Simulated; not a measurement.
# Cu4Ga4O8, PBE +U: a self-consistent calculation at fixed positions

Program: an electronic-structure code (development build), plane waves with its own PAW datasets. The cell matches entry 4342352 of the Crystallography Open Database, at 1.038 times its volume per atom.

## Input

Lengths are in Å, energies in eV and positions fractional. Keys for the starting density, mixing and convergence are left out.

```yaml
crystal:
  lattice:
    - [5.52885293, 0.0, 0.0]
    - [0.0, 6.69343753, 0.0]
    - [0.0, 0.0, 5.34064041]
  atoms:
    - { symbol: Cu, position: [0.4414, 0.1285, 0.5046] }
    - { symbol: Cu, position: [0.5586, 0.8715, 0.0046] }
    - { symbol: Cu, position: [0.0586, 0.6285, 0.0046] }
    - { symbol: Cu, position: [0.9414, 0.3715, 0.5046] }
    - { symbol: Ga, position: [0.0782, 0.1233, 0.0] }
    - { symbol: Ga, position: [0.9218, 0.8767, 0.5] }
    - { symbol: Ga, position: [0.4218, 0.6233, 0.5] }
    - { symbol: Ga, position: [0.5782, 0.3767, 0.0] }
    - { symbol: O, position: [0.4071, 0.1408, 0.9094] }
    - { symbol: O, position: [0.5929, 0.8592, 0.4094] }
    - { symbol: O, position: [0.0929, 0.6408, 0.4094] }
    - { symbol: O, position: [0.9071, 0.3592, 0.9094] }
    - { symbol: O, position: [0.4418, 0.6002, 0.8488] }
    - { symbol: O, position: [0.5582, 0.3998, 0.3488] }
    - { symbol: O, position: [0.0582, 0.1002, 0.3488] }
    - { symbol: O, position: [0.9418, 0.8998, 0.8488] }
kpoints:
  mp_grid: { grid: [3, 3, 4], shift: [0.5, 0.5, 0.5] }
magnetization:
  spin_polarized: true
scf:
  occupations: { method: fermi_dirac, width: 0.0682 }
hamiltonian:
  pseudopotentials: { kind: paw }
  xc: pbe
  hubbard:
    projectors: all-electron-ortho-atomic
    sites: [{ species: Cu, l: d, u_eff: 2.1 }]
basis:
  ecutwfc: 420
```

## Result

- Free energy: -46170.1227 eV per cell, -2885.6327 eV per atom (its zero depends on the PAW datasets)
- Energy extrapolated to zero smearing: -46170.1153 eV per cell
- Valence electrons: 176
- k-points at the start of the run: 8
- Spin: collinear, with every site's spin moment under 0.01 μB

Electrons near each atom are the smooth valence density's integral over a sphere (radii in Å: Cu 1.40, Ga 1.40, O 0.95). The spheres may overlap, only waves up to 11 Å⁻¹ are summed, and the values aren't ionic charges.

| Atom | Electrons |
|---|---|
| Cu 1 | 18.50 |
| Cu 2 | 18.50 |
| Cu 3 | 18.50 |
| Cu 4 | 18.50 |
| Ga 5 | 13.03 |
| Ga 6 | 13.03 |
| Ga 7 | 13.03 |
| Ga 8 | 13.03 |
| O 9 | 5.71 |
| O 10 | 5.71 |
| O 11 | 5.71 |
| O 12 | 5.71 |
| O 13 | 5.71 |
| O 14 | 5.71 |
| O 15 | 5.71 |
| O 16 | 5.71 |

Long-wave Fourier components of the smooth valence density, as the integral over the cell of the density times exp(-iG·r), in electrons:

| h k l | d, Å | Re | Im |
|---|---|---|---|
| 1 1 0 | 4.263 | -11.5 | 0.00 |
| 1 -1 0 | 4.263 | -11.5 | 0.00 |
| 0 1 1 | 4.175 | 0.06 | 12.0 |
| 0 1 -1 | 4.175 | -0.06 | 12.0 |
| 0 2 0 | 3.347 | 0.22 | 0.00 |
| 1 1 1 | 3.332 | -0.52 | 0.03 |
| 1 1 -1 | 3.332 | 0.52 | 0.03 |
| 1 -1 1 | 3.332 | -0.52 | 0.03 |
| 1 -1 -1 | 3.332 | 0.52 | 0.03 |
| 1 2 0 | 2.863 | -52.5 | 0.00 |
| 1 -2 0 | 2.863 | 52.5 | 0.00 |
| 2 0 0 | 2.764 | 80.1 | 0.00 |
| 0 0 2 | 2.670 | 90.5 | 27.4 |
| 2 1 0 | 2.555 | 12.3 | 0.00 |

This state isn't known to be the ground state.
